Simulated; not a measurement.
# K9O6Tl, PBE: a self-consistent calculation at fixed positions

Program: an electronic-structure code (development build), plane waves with its own PAW datasets. The system is an isolated atom, molecule or cluster in a periodic box.

## Input

Lengths are in Å, energies in eV and positions fractional. Keys for the starting density, mixing and convergence are left out.

```yaml
crystal:
  lattice:
    - [21.716736, 0.0, 0.0]
    - [0.0, 17.810533, 0.0]
    - [0.0, 0.0, 21.076166]
  atoms:
    - { symbol: K, position: [0.533050164, 0.488466614, 0.476335015] }
    - { symbol: O, position: [0.450768181, 0.384874688, 0.484731821] }
    - { symbol: K, position: [0.639879771, 0.56735627, 0.582897927] }
    - { symbol: K, position: [0.48045707, 0.570777116, 0.630903764] }
    - { symbol: K, position: [0.365439122, 0.48634263, 0.520512168] }
    - { symbol: K, position: [0.418827392, 0.416057941, 0.373106552] }
    - { symbol: O, position: [0.563159176, 0.468985937, 0.59031586] }
    - { symbol: O, position: [0.446479814, 0.598706889, 0.517919023] }
    - { symbol: K, position: [0.589615935, 0.641167137, 0.739688984] }
    - { symbol: K, position: [0.252632725, 0.413947936, 0.411638804] }
    - { symbol: K, position: [0.747367275, 0.648108892, 0.698551445] }
    - { symbol: O, position: [0.340741919, 0.512130794, 0.404802946] }
    - { symbol: K, position: [0.306826934, 0.332275239, 0.260311016] }
    - { symbol: O, position: [0.551571541, 0.668020199, 0.625697807] }
    - { symbol: Tl, position: [0.527960813, 0.691959917, 0.511481661] }
    - { symbol: O, position: [0.331870796, 0.308040083, 0.377390505] }
kpoints:
  mp_grid: { grid: [1, 1, 1], shift: [0.0, 0.0, 0.0] }
magnetization:
  spin_polarized: false
scf:
  occupations: { method: fermi_dirac, width: 0.0255 }
  lower_state_search: "off"
hamiltonian:
  pseudopotentials: { kind: paw }
  xc: pbe
basis:
  ecutwfc: 420
```

## Result

- Free energy: -28676.6086 eV per cell, -1792.2880 eV per atom (its zero depends on the PAW datasets)
- Energy extrapolated to zero smearing: -28676.5348 eV per cell
- Valence electrons: 130
- k-points at the start of the run: 1
- Spin: not polarised

Electrons near each atom are the smooth valence density's integral over a sphere (radii in Å: K 1.40, O 0.95, Tl 1.40). The spheres may overlap, only waves up to 11 Å⁻¹ are summed, and the values aren't ionic charges.

| Atom | Electrons |
|---|---|
| K 1 | 7.89 |
| O 2 | 5.34 |
| K 3 | 7.89 |
| K 4 | 7.96 |
| K 5 | 7.87 |
| K 6 | 7.90 |
| O 7 | 5.39 |
| O 8 | 5.41 |
| K 9 | 7.84 |
| K 10 | 7.85 |
| K 11 | 7.80 |
| O 12 | 5.39 |
| K 13 | 7.83 |
| O 14 | 5.47 |
| Tl 15 | 11.17 |
| O 16 | 5.38 |

Long-wave Fourier components of the smooth valence density, as its integral over the cell times exp(-iG·r), in electrons:

| h k l | d, Å | Re | Im |
|---|---|---|---|
| 1 0 0 | 21.717 | -89.6 | -14.7 |
| 0 0 1 | 21.076 | -92.9 | 9.05 |
| 0 1 0 | 17.811 | -94.3 | 13.5 |
| 1 0 1 | 15.124 | 29.8 | 2.32 |
| 1 0 -1 | 15.124 | 108 | 25.7 |
| 1 1 0 | 13.771 | 31.5 | -3.99 |
| 1 -1 0 | 13.771 | 99.9 | 28.8 |
| 0 1 1 | 13.604 | 31.9 | -16.8 |
| 0 1 -1 | 13.604 | 109 | -2.51 |
| 1 1 1 | 11.529 | 10.9 | 10.9 |
| 1 1 -1 | 11.529 | -81.4 | -10.8 |
| 1 -1 1 | 11.529 | -63.9 | -18.0 |
| 1 -1 -1 | 11.529 | -72.6 | -31.7 |
| 2 0 0 | 10.858 | 23.3 | 9.91 |

This state isn't known to be the ground state.
